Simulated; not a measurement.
# Li3Sb, a composed functional: a self-consistent calculation at fixed positions

Program: an electronic-structure code (development build), plane waves with its own PAW datasets. The cell is strained, with displaced atoms. It was generated, and needn't be a real material.

## Input

Lengths are in Å, energies in eV and positions fractional. Keys for the starting density, mixing and convergence are left out.

```yaml
crystal:
  lattice:
    - [-0.117188, 3.440772, 3.337645]
    - [3.318997, -0.066962, 3.287419]
    - [3.299748, 3.371297, -0.047712]
  atoms:
    - { symbol: Li, position: [0.287178, 0.181268, 0.222142] }
    - { symbol: Li, position: [0.73233, 0.742253, 0.861642] }
    - { symbol: Sb, position: [0.043636, 0.91137, 0.064115] }
    - { symbol: Li, position: [0.488289, 0.506689, 0.510321] }
kpoints:
  mp_grid: { grid: [3, 3, 3], shift: [0, 0, 0] }
magnetization:
  spin_polarized: false
scf:
  occupations: { method: fermi_dirac }
hamiltonian:
  pseudopotentials: { kind: paw }
  xc:
    exchange: pbe
    correlation: pbe
    exx: { coeff: 0.498, omega: 0.199 }
basis:
  ecutwfc: 420
```

## Result

The hybrid ran on the mesh above. Its free energy and density were then corrected to a 5×5×5 mesh, by adding the change that a PBE run showed between the two meshes.

- Free energy: -7110.1357 eV per cell, -1777.5339 eV per atom (its zero depends on the PAW datasets)
- Valence electrons: 24
- k-points at the start of the run: 14
- Spin: not polarised

Electrons near each atom are the smooth valence density's integral over a sphere (radii in Å: Li 1.40, Sb 1.40). The spheres may overlap, only waves up to 11 Å⁻¹ are summed, and the values aren't ionic charges.

| Atom | Electrons |
|---|---|
| Li 1 | 2.71 |
| Li 2 | 2.70 |
| Sb 3 | 13.20 |
| Li 4 | 2.45 |

Long-wave Fourier components of the smooth valence density, as its integral over the cell times exp(-iG·r), in electrons:

| h k l | d, Å | Re | Im |
|---|---|---|---|
| 1 0 0 | 3.994 | 7.81 | -3.13 |
| 0 1 0 | 3.914 | 7.94 | 6.06 |
| 0 0 1 | 3.889 | 9.62 | -4.59 |
| 1 1 1 | 3.814 | 6.74 | -1.07 |
| 1 0 1 | 3.437 | 6.05 | -4.96 |
| 0 1 1 | 3.365 | 8.39 | 1.36 |
| 1 1 0 | 3.335 | 7.38 | 2.05 |
| 1 -1 0 | 2.454 | 9.46 | -6.06 |
| 1 0 -1 | 2.404 | 11.3 | 1.66 |
| 0 1 -1 | 2.394 | 8.48 | 7.38 |
| 2 1 1 | 2.393 | 11.1 | -3.06 |
| 1 1 2 | 2.358 | 9.49 | -4.29 |
| 1 2 1 | 2.335 | 10.3 | 3.13 |
| 2 0 1 | 2.092 | 1.72 | -4.95 |

This state isn't known to be the ground state.
